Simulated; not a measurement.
# Bi2O2Br2, PBE: a self-consistent calculation at fixed positions

Program: an electronic-structure code (development build), plane waves with its own PAW datasets. The cell is strained, with displaced atoms. It was generated, and needn't be a real material.

## Input

Lengths are in Å, energies in eV and positions fractional. Keys for the starting density, mixing and convergence are left out.

```yaml
crystal:
  lattice:
    - [3.941468, 0.003101, 0.00025]
    - [0.003101, 3.897165, -0.018048]
    - [0.000517, -0.037339, 8.021815]
  atoms:
    - { symbol: Bi, position: [0.95566, 0.553396, 0.166145] }
    - { symbol: Bi, position: [0.485104, 0.001646, 0.846814] }
    - { symbol: O, position: [0.977713, 0.00536, 0.032484] }
    - { symbol: O, position: [0.50979, 0.457338, 0.034471] }
    - { symbol: Br, position: [0.048966, 0.536602, 0.623963] }
    - { symbol: Br, position: [0.50269, 0.044556, 0.341229] }
kpoints:
  mp_grid: { grid: [5, 5, 3], shift: [0.5, 0.0, 0.0] }
magnetization:
  spin_polarized: false
scf:
  occupations: { method: fermi_dirac, width: 0.1429 }
  lower_state_search: "off"
hamiltonian:
  pseudopotentials: { kind: paw }
  xc: pbe
total_charge: -1
basis:
  ecutwfc: 420
```

## Result

- Free energy: -31484.2850 eV per cell, -5247.3808 eV per atom (its zero depends on the PAW datasets)
- Energy extrapolated to zero smearing: -31484.1830 eV per cell
- Valence electrons: 57
- k-points at the start of the run: 38
- Spin: not polarised

Electrons near each atom are the smooth valence density's integral over a sphere (radii in Å: Bi 1.40, O 0.95, Br 1.40). The spheres may overlap, only waves up to 11 Å⁻¹ are summed, and the values aren't ionic charges.

| Atom | Electrons |
|---|---|
| Bi 1 | 12.97 |
| Bi 2 | 12.69 |
| O 3 | 5.70 |
| O 4 | 5.70 |
| Br 5 | 6.12 |
| Br 6 | 6.21 |

Long-wave Fourier components of the smooth valence density, as its integral over the cell times exp(-iG·r), in electrons:

| h k l | d, Å | Re | Im |
|---|---|---|---|
| 0 0 1 | 8.022 | 17.9 | -3.86 |
| 0 0 2 | 4.011 | -0.84 | -3.87 |
| 1 0 0 | 3.942 | -0.61 | 1.60 |
| 0 1 0 | 3.897 | 0.70 | 1.41 |
| 1 0 1 | 3.538 | 2.56 | -6.89 |
| 1 0 -1 | 3.537 | -5.22 | 11.8 |
| 0 1 -1 | 3.518 | 0.83 | -9.40 |
| 0 1 1 | 3.493 | 2.56 | 9.32 |
| 1 0 2 | 2.811 | 1.97 | -17.5 |
| 1 0 -2 | 2.811 | -1.83 | 17.5 |
| 0 1 -2 | 2.808 | -2.68 | -19.5 |
| 0 1 2 | 2.782 | 2.83 | 15.3 |
| 1 1 0 | 2.773 | -10.4 | 3.14 |
| 1 -1 0 | 2.769 | -9.64 | -5.93 |

This state isn't known to be the ground state.
